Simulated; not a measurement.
# AlHf4O8, r2SCAN: a self-consistent calculation at fixed positions

Program: an electronic-structure code (development build), plane waves with its own PAW datasets. The cell is a crystal's, with a point defect. It was generated, and needn't be a real material.

## Input

Lengths are in Å, energies in eV and positions fractional. Keys for the starting density, mixing and convergence are left out.

```yaml
crystal:
  lattice:
    - [-0.15282, 4.345167, 4.385996]
    - [4.24088, -0.133726, 4.366903]
    - [4.198051, 4.283245, -0.090897]
  atoms:
    - { symbol: Al, position: [0.997393, 0.990428, 0.010815] }
    - { symbol: Hf, position: [0.615266, 0.617564, 0.640502] }
    - { symbol: Hf, position: [0.125842, 0.640581, 0.604067] }
    - { symbol: Hf, position: [0.635567, 0.608502, 0.132026] }
    - { symbol: Hf, position: [0.62338, 0.12949, 0.639517] }
    - { symbol: O, position: [0.366303, 0.384833, 0.380633] }
    - { symbol: O, position: [0.366352, 0.891043, 0.868889] }
    - { symbol: O, position: [0.368056, 0.378107, 0.870455] }
    - { symbol: O, position: [0.892997, 0.386823, 0.875306] }
    - { symbol: O, position: [0.886459, 0.391286, 0.366572] }
    - { symbol: O, position: [0.886125, 0.853551, 0.862611] }
    - { symbol: O, position: [0.374229, 0.865464, 0.366766] }
    - { symbol: O, position: [0.876355, 0.880178, 0.387496] }
kpoints:
  mp_grid: { grid: [4, 4, 4], shift: [0.5, 0.5, 0.0] }
magnetization:
  spin_polarized: false
scf:
  occupations: { method: cold, width: 0.1369 }
hamiltonian:
  pseudopotentials: { kind: paw }
  xc: r2scan
basis:
  ecutwfc: 500
```

## Result

- Free energy: -68037.9419 eV per cell, -5233.6878 eV per atom (its zero depends on the PAW datasets)
- Energy extrapolated to zero smearing: -68037.9427 eV per cell
- Valence electrons: 155
- k-points at the start of the run: 32
- Spin: not polarised

Electrons near each atom are the smooth valence density's integral over a sphere (radii in Å: Al 1.40, Hf 1.40, O 0.95). The spheres may overlap, only waves up to 11 Å⁻¹ are summed, and the values aren't ionic charges.

| Atom | Electrons |
|---|---|
| Al 1 | 2.68 |
| Hf 2 | 24.31 |
| Hf 3 | 24.54 |
| Hf 4 | 24.38 |
| Hf 5 | 24.29 |
| O 6 | 5.72 |
| O 7 | 5.80 |
| O 8 | 5.73 |
| O 9 | 5.82 |
| O 10 | 5.68 |
| O 11 | 5.88 |
| O 12 | 5.73 |
| O 13 | 5.86 |

Long-wave Fourier components of the smooth valence density, as its integral over the cell times exp(-iG·r), in electrons:

| h k l | d, Å | Re | Im |
|---|---|---|---|
| 1 0 0 | 5.132 | -28.4 | 29.1 |
| 0 1 0 | 5.100 | -32.2 | 30.8 |
| 0 0 1 | 5.032 | -29.8 | 31.3 |
| 1 1 1 | 4.894 | -33.0 | -31.1 |
| 1 1 0 | 4.420 | 4.56 | 0.06 |
| 1 0 1 | 4.377 | -1.28 | -0.41 |
| 0 1 1 | 4.292 | 1.50 | -0.22 |
| 0 1 -1 | 3.137 | 0.21 | -6.09 |
| 1 -1 0 | 3.136 | 0.51 | -5.59 |
| 1 0 -1 | 3.120 | 0.51 | 6.57 |
| 2 1 1 | 3.084 | 0.41 | -5.42 |
| 1 2 1 | 3.040 | 0.97 | -0.55 |
| 1 1 2 | 2.997 | 0.16 | 1.28 |
| 1 -1 1 | 2.677 | 23.2 | -22.1 |

This state isn't known to be the ground state.
